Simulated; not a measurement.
# CoO3Ba, a composed functional: a self-consistent calculation at fixed positions

Program: an electronic-structure code (development build), plane waves with its own PAW datasets. The cell is a known structure type with other elements put in, at an estimated volume. It was generated, and needn't be a real material.

## Input

Lengths are in Å, energies in eV and positions fractional. Keys for the starting density, mixing and convergence are left out.

```yaml
crystal:
  lattice:
    - [4.036896, 0.0, 0.0]
    - [0.0, 4.036896, 0.0]
    - [0.0, 0.0, 4.036896]
  atoms:
    - { symbol: Co, position: [0.5, 0.5, 0.5], spin: 3.0 }
    - { symbol: O, position: [0.5, 0.5, 0.0] }
    - { symbol: O, position: [0.0, 0.5, 0.5] }
    - { symbol: O, position: [0.5, 0.0, 0.5] }
    - { symbol: Ba, position: [0.0, 0.0, 0.0] }
kpoints:
  mp_grid: { grid: [5, 5, 5], shift: [0, 0, 0] }
magnetization:
  spin_polarized: true
scf:
  occupations: { method: fermi_dirac }
hamiltonian:
  pseudopotentials: { kind: paw }
  xc: { preset: r2scan0, exx: 0.172 }
basis:
  ecutwfc: 500
```

## Result

- Free energy: -12800.0181 eV per cell, -2560.0036 eV per atom (its zero depends on the PAW datasets)
- Energy extrapolated to zero smearing: -12800.0102 eV per cell
- Valence electrons: 45
- k-points at the start of the run: 10
- Spin: collinear
- Total spin moment of the cell: about 3.3 μB

Electrons near each atom are the smooth valence density's integral over a sphere (radii in Å: Co 1.39, O 0.95, Ba 1.40). The spheres may overlap, only waves up to 11 Å⁻¹ are summed, and the values aren't ionic charges. The spin moments are the program's own, from other spheres that don't overlap.

| Atom | Electrons | Spin moment, μB |
|---|---|---|
| Co 1 | 16.58 | 2.84 |
| O 2 | 5.64 | -0.10 |
| O 3 | 5.64 | 0.23 |
| O 4 | 5.64 | 0.23 |
| Ba 5 | 7.33 | 0.00 |

Long-wave Fourier components of the smooth valence density, as the integral over the cell of the density times exp(-iG·r), in electrons:

| h k l | d, Å | Re | Im |
|---|---|---|---|
| 0 0 1 | 4.037 | -13.6 | 0.00 |
| 0 1 0 | 4.037 | -13.7 | 0.00 |
| 1 0 0 | 4.037 | -13.7 | 0.00 |
| 0 1 1 | 2.854 | 10.6 | 0.00 |
| 0 1 -1 | 2.854 | 10.6 | 0.00 |
| 1 0 1 | 2.854 | 10.6 | 0.00 |
| 1 0 -1 | 2.854 | 10.6 | 0.00 |
| 1 1 0 | 2.854 | 10.7 | 0.00 |
| 1 -1 0 | 2.854 | 10.6 | 0.00 |
| 1 1 1 | 2.331 | 2.12 | 0.00 |
| 1 1 -1 | 2.331 | 2.12 | 0.00 |
| 1 -1 1 | 2.331 | 2.18 | 0.00 |
| 1 -1 -1 | 2.331 | 2.18 | 0.00 |
| 0 0 2 | 2.018 | 19.6 | 0.00 |

This state isn't known to be the ground state. A hybrid can settle in a wrong state on a partly filled d or f shell, so these values are doubtful.
